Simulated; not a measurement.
# Ba2Br2O6B2, r2SCAN: a self-consistent calculation at fixed positions

Program: an electronic-structure code (development build), plane waves with its own PAW datasets. The cell is a known structure type with other elements put in, at an estimated volume. It was generated, and needn't be a real material.

## Input

Lengths are in Å, energies in eV and positions fractional. Keys for the starting density, mixing and convergence are left out.

```yaml
crystal:
  lattice:
    - [4.963113, 2.884638, 0.0]
    - [4.963113, -2.884638, 0.0]
    - [0.986944, 0.0, -6.338665]
  atoms:
    - { symbol: Ba, position: [0.6666, 0.6666, 0.2564] }
    - { symbol: Ba, position: [0.3334, 0.3334, 0.7436] }
    - { symbol: Br, position: [0.0, 0.0, 0.0] }
    - { symbol: Br, position: [0.0, 0.0, 0.5] }
    - { symbol: O, position: [0.7977, 0.7977, 0.822] }
    - { symbol: O, position: [0.2023, 0.2023, 0.178] }
    - { symbol: O, position: [0.8153, 0.3893, 0.709] }
    - { symbol: O, position: [0.6107, 0.1847, 0.291] }
    - { symbol: O, position: [0.1847, 0.6107, 0.291] }
    - { symbol: O, position: [0.3893, 0.8153, 0.709] }
    - { symbol: B, position: [0.668, 0.668, 0.743] }
    - { symbol: B, position: [0.332, 0.332, 0.257] }
kpoints:
  mp_grid: { grid: [4, 4, 3], shift: [0.0, 0.0, 0.5] }
magnetization:
  spin_polarized: false
scf:
  occupations: { method: methfessel_paxton, width: 0.0134 }
  lower_state_search: "off"
hamiltonian:
  pseudopotentials: { kind: paw }
  xc: r2scan
total_charge: -1
basis:
  ecutwfc: 500
```

## Result

- Free energy: -21234.9622 eV per cell, -1769.5802 eV per atom (its zero depends on the PAW datasets)
- Energy extrapolated to zero smearing: -21234.9621 eV per cell
- Valence electrons: 77
- k-points at the start of the run: 17
- Spin: not polarised

Electrons near each atom are the smooth valence density's integral over a sphere (radii in Å: Ba 1.40, Br 1.40, O 0.95, B 1.15). The spheres may overlap, only waves up to 11 Å⁻¹ are summed, and the values aren't ionic charges.

| Atom | Electrons |
|---|---|
| Ba 1 | 7.36 |
| Ba 2 | 7.36 |
| Br 3 | 6.02 |
| Br 4 | 6.01 |
| O 5 | 5.78 |
| O 6 | 5.78 |
| O 7 | 5.79 |
| O 8 | 5.79 |
| O 9 | 5.79 |
| O 10 | 5.79 |
| B 11 | 4.76 |
| B 12 | 4.76 |

Long-wave Fourier components of the smooth valence density, as its integral over the cell times exp(-iG·r), in electrons:

| h k l | d, Å | Re | Im |
|---|---|---|---|
| 0 0 1 | 6.339 | -1.60 | 0.00 |
| 0 1 0 | 4.973 | 0.98 | 0.00 |
| 1 0 0 | 4.973 | 0.98 | 0.00 |
| 1 1 0 | 4.904 | -1.31 | 0.00 |
| 1 1 1 | 4.204 | 2.78 | 0.00 |
| 0 1 1 | 4.070 | -3.03 | 0.00 |
| 1 0 1 | 4.070 | -3.03 | 0.00 |
| 0 1 -1 | 3.772 | 8.57 | 0.00 |
| 1 0 -1 | 3.772 | 8.57 | 0.00 |
| 1 1 -1 | 3.619 | -13.0 | 0.00 |
| 0 0 2 | 3.169 | -26.0 | 0.00 |
| 1 -1 0 | 2.885 | 6.63 | 0.00 |
| 1 1 2 | 2.871 | -2.08 | 0.00 |
| 1 2 0 | 2.844 | 7.80 | 0.00 |

This state isn't known to be the ground state.
